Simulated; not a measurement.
# Zr4Ru8, a composed functional: a self-consistent calculation at fixed positions

Program: an electronic-structure code (development build), plane waves with its own PAW datasets. The cell matches entry 1539261 of the Crystallography Open Database, at 0.982 times its volume per atom.

## Input

Lengths are in Å, energies in eV and positions fractional. Keys for the starting density, mixing and convergence are left out.

```yaml
crystal:
  lattice:
    - [5.10969884, 0.0, 0.0]
    - [-2.55484942, 4.42513238, 0.0]
    - [0.0, 0.0, 8.45719266]
  atoms:
    - { symbol: Zr, position: [0.3333, 0.6667, 0.058] }
    - { symbol: Zr, position: [0.6666, 0.3333, 0.558] }
    - { symbol: Zr, position: [0.3333, 0.6667, 0.442] }
    - { symbol: Zr, position: [0.6667, 0.3334, 0.942] }
    - { symbol: Ru, position: [0.833, 0.666, 0.25] }
    - { symbol: Ru, position: [0.167, 0.833, 0.75] }
    - { symbol: Ru, position: [0.334, 0.167, 0.25] }
    - { symbol: Ru, position: [0.167, 0.334, 0.75] }
    - { symbol: Ru, position: [0.833, 0.167, 0.25] }
    - { symbol: Ru, position: [0.666, 0.833, 0.75] }
    - { symbol: Ru, position: [0.0, 0.0, 0.0] }
    - { symbol: Ru, position: [0.0, 0.0, 0.5] }
kpoints:
  mp_grid: { grid: [4, 4, 2], shift: [0.0, 0.0, 0.0] }
magnetization:
  spin_polarized: false
scf:
  occupations: { method: fermi_dirac }
  lower_state_search: "off"
hamiltonian:
  pseudopotentials: { kind: paw }
  xc:
    exchange: { pbe: { weight: 1.0, kappa: 1.072, mu: 0.1169 } }
    correlation: pbe
basis:
  ecutwfc: 420
```

## Result

- Free energy: -62910.7036 eV per cell, -5242.5586 eV per atom (its zero depends on the PAW datasets)
- Energy extrapolated to zero smearing: -62910.4854 eV per cell
- Valence electrons: 176
- k-points at the start of the run: 14
- Spin: not polarised

Electrons near each atom are the smooth valence density's integral over a sphere (radii in Å: Zr 1.40, Ru 1.40). The spheres may overlap, only waves up to 11 Å⁻¹ are summed, and the values aren't ionic charges.

| Atom | Electrons |
|---|---|
| Zr 1 | 10.09 |
| Zr 2 | 10.09 |
| Zr 3 | 10.09 |
| Zr 4 | 10.09 |
| Ru 5 | 15.50 |
| Ru 6 | 15.50 |
| Ru 7 | 15.50 |
| Ru 8 | 15.50 |
| Ru 9 | 15.50 |
| Ru 10 | 15.50 |
| Ru 11 | 15.48 |
| Ru 12 | 15.48 |

Long-wave Fourier components of the smooth valence density, as its integral over the cell times exp(-iG·r), in electrons:

| h k l | d, Å | Re | Im |
|---|---|---|---|
| 1 0 0 | 4.425 | 20.6 | 0.00 |
| 0 1 0 | 4.425 | 20.6 | 0.00 |
| 1 -1 0 | 4.425 | 20.6 | -0.01 |
| 0 0 2 | 4.229 | -24.7 | 0.00 |
| 0 1 1 | 3.921 | -11.0 | 0.00 |
| 0 1 -1 | 3.921 | 11.0 | 0.00 |
| 1 0 1 | 3.921 | 11.0 | 0.00 |
| 1 0 -1 | 3.921 | -11.0 | 0.00 |
| 1 -1 1 | 3.921 | -11.0 | 0.00 |
| 1 -1 -1 | 3.921 | 11.0 | 0.00 |
| 0 1 2 | 3.057 | 1.02 | 0.00 |
| 0 1 -2 | 3.057 | 1.03 | 0.00 |
| 1 0 2 | 3.057 | 1.02 | 0.00 |
| 1 0 -2 | 3.057 | 1.03 | 0.00 |

This state isn't known to be the ground state.
